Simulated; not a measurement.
# Si8Tb4Re4, r2SCAN: a self-consistent calculation at fixed positions

Program: an electronic-structure code (development build), plane waves with its own PAW datasets. The cell is a known structure type with other elements put in, at an estimated volume. It was generated, and needn't be a real material.

## Input

Lengths are in Å, energies in eV and positions fractional. Keys for the starting density, mixing and convergence are left out.

```yaml
crystal:
  lattice:
    - [0.0, 0.0, 8.406441]
    - [4.179593, 0.0, 0.0]
    - [2.089797, 7.869767, -4.20322]
  atoms:
    - { symbol: Si, position: [0.5868, 0.4132, 0.1736] }
    - { symbol: Si, position: [0.4132, 0.5868, 0.8264] }
    - { symbol: Si, position: [0.6514, 0.2017, 0.5966] }
    - { symbol: Si, position: [0.0548, 0.7983, 0.4034] }
    - { symbol: Si, position: [0.3486, 0.7983, 0.4034] }
    - { symbol: Si, position: [0.9452, 0.2017, 0.5966] }
    - { symbol: Tb, position: [0.248, 0.0, 0.0] }
    - { symbol: Tb, position: [0.752, 0.0, 0.0] }
    - { symbol: Re, position: [0.4053, 0.3503, 0.2994] }
    - { symbol: Re, position: [0.1059, 0.6497, 0.7006] }
    - { symbol: Re, position: [0.5947, 0.6497, 0.7006] }
    - { symbol: Re, position: [0.8941, 0.3503, 0.2994] }
    - { symbol: Si, position: [0.0748, 0.4252, 0.1496] }
    - { symbol: Si, position: [0.9252, 0.5748, 0.8504] }
    - { symbol: Tb, position: [0.6926, 0.8074, 0.3852] }
    - { symbol: Tb, position: [0.3074, 0.1926, 0.6148] }
kpoints:
  mp_grid: { grid: [3, 5, 3], shift: [0.0, 0.5, 0.0] }
magnetization:
  spin_polarized: false
scf:
  occupations: { method: cold, width: 0.0191 }
hamiltonian:
  pseudopotentials: { kind: paw }
  xc: r2scan
basis:
  ecutwfc: 500
```

## Result

- Free energy: -88444.4177 eV per cell, -5527.7761 eV per atom (its zero depends on the PAW datasets)
- Energy extrapolated to zero smearing: -88444.4176 eV per cell
- Valence electrons: 168
- k-points at the start of the run: 23 (the crystal's symmetry wasn't imposed)
- Spin: not polarised

Electrons near each atom are the smooth valence density's integral over a sphere (radii in Å: Si 1.40, Tb 1.40, Re 1.40). The spheres may overlap, only waves up to 11 Å⁻¹ are summed, and the values aren't ionic charges.

| Atom | Electrons |
|---|---|
| Si 1 | 4.04 |
| Si 2 | 4.04 |
| Si 3 | 3.85 |
| Si 4 | 3.86 |
| Si 5 | 3.85 |
| Si 6 | 3.86 |
| Tb 7 | 16.78 |
| Tb 8 | 16.78 |
| Re 9 | 14.15 |
| Re 10 | 14.15 |
| Re 11 | 14.15 |
| Re 12 | 14.15 |
| Si 13 | 3.59 |
| Si 14 | 3.59 |
| Tb 15 | 17.13 |
| Tb 16 | 17.13 |

Long-wave Fourier components of the smooth valence density, as its integral over the cell times exp(-iG·r), in electrons:

| h k l | d, Å | Re | Im |
|---|---|---|---|
| 0 0 1 | 7.870 | -12.1 | 0.00 |
| 1 0 0 | 7.415 | -10.3 | 0.00 |
| 1 0 -1 | 7.415 | -10.3 | 0.00 |
| 1 0 1 | 4.451 | 24.8 | 0.00 |
| 1 0 -2 | 4.451 | 24.8 | 0.00 |
| 2 0 -1 | 4.203 | -37.6 | 0.00 |
| 0 1 1 | 4.040 | 7.85 | 0.00 |
| 0 1 0 | 4.040 | 7.85 | 0.00 |
| 0 0 2 | 3.935 | -4.02 | 0.00 |
| 1 -1 -1 | 3.743 | -20.8 | 0.00 |
| 1 1 0 | 3.743 | -20.8 | 0.00 |
| 2 0 0 | 3.708 | -29.4 | 0.00 |
| 2 0 -2 | 3.708 | -29.4 | 0.00 |
| 1 1 1 | 3.380 | 15.6 | 0.00 |

This state isn't known to be the ground state.
